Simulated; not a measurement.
# GaRhNiMn3N, r2SCAN: a self-consistent calculation at fixed positions

Program: an electronic-structure code (development build), plane waves with its own PAW datasets. The cell is a stack of two films. It was generated, and needn't be a real material.

## Input

Lengths are in Å, energies in eV and positions fractional. Keys for the starting density, mixing and convergence are left out.

```yaml
crystal:
  lattice:
    - [3.447899, -0.042951, 0.020741]
    - [-0.042951, 3.606646, 0.069372]
    - [0.048125, 0.160959, 7.911925]
  atoms:
    - { symbol: Ga, position: [0.136791, 0.568054, 0.235008] }
    - { symbol: Rh, position: [0.637093, 0.080887, 0.088004] }
    - { symbol: Ni, position: [0.671688, 0.448256, 0.513048] }
    - { symbol: Mn, position: [0.141577, 0.981285, 0.478024] }
    - { symbol: Mn, position: [0.616561, 0.021344, 0.783477] }
    - { symbol: Mn, position: [0.096309, 0.547206, 0.787095] }
    - { symbol: "N", position: [0.096083, 0.022941, 0.780716] }
kpoints:
  mp_grid: { grid: [5, 5, 3], shift: [0.5, 0.0, 0.5] }
magnetization:
  spin_polarized: false
scf:
  occupations: { method: gaussian, width: 0.0264 }
  lower_state_search: "off"
hamiltonian:
  pseudopotentials: { kind: paw }
  xc: r2scan
basis:
  ecutwfc: 500
```

## Result

- Free energy: -28142.4252 eV per cell, -4020.3465 eV per atom (its zero depends on the PAW datasets)
- Energy extrapolated to zero smearing: -28142.4223 eV per cell
- Valence electrons: 98
- k-points at the start of the run: 38
- Spin: not polarised

Electrons near each atom are the smooth valence density's integral over a sphere (radii in Å: Ga 1.40, Rh 1.40, Ni 1.38, Mn 1.40, N 1.02). The spheres may overlap, only waves up to 11 Å⁻¹ are summed, and the values aren't ionic charges.

| Atom | Electrons |
|---|---|
| Ga 1 | 11.98 |
| Rh 2 | 16.01 |
| Ni 3 | 17.62 |
| Mn 4 | 14.38 |
| Mn 5 | 16.15 |
| Mn 6 | 15.50 |
| N 7 | 5.50 |

Long-wave Fourier components of the smooth valence density, as its integral over the cell times exp(-iG·r), in electrons:

| h k l | d, Å | Re | Im |
|---|---|---|---|
| 0 0 1 | 7.907 | -9.40 | 11.2 |
| 0 0 2 | 3.953 | -3.17 | -0.92 |
| 0 1 0 | 3.604 | 3.20 | -3.88 |
| 1 0 0 | 3.447 | 2.70 | 4.81 |
| 0 1 1 | 3.329 | 11.3 | 3.77 |
| 0 1 -1 | 3.231 | 10.5 | -5.33 |
| 1 0 1 | 3.175 | -8.84 | 2.13 |
| 1 0 -1 | 3.145 | -0.90 | 2.41 |
| 0 1 2 | 2.718 | 0.16 | -10.2 |
| 0 0 3 | 2.636 | -37.7 | -19.7 |
| 1 0 2 | 2.615 | -1.60 | 22.6 |
| 0 1 -2 | 2.612 | 10.2 | -8.85 |
| 1 0 -2 | 2.582 | -20.4 | 5.34 |
| 1 -1 0 | 2.522 | -22.7 | -6.76 |

This state isn't known to be the ground state.
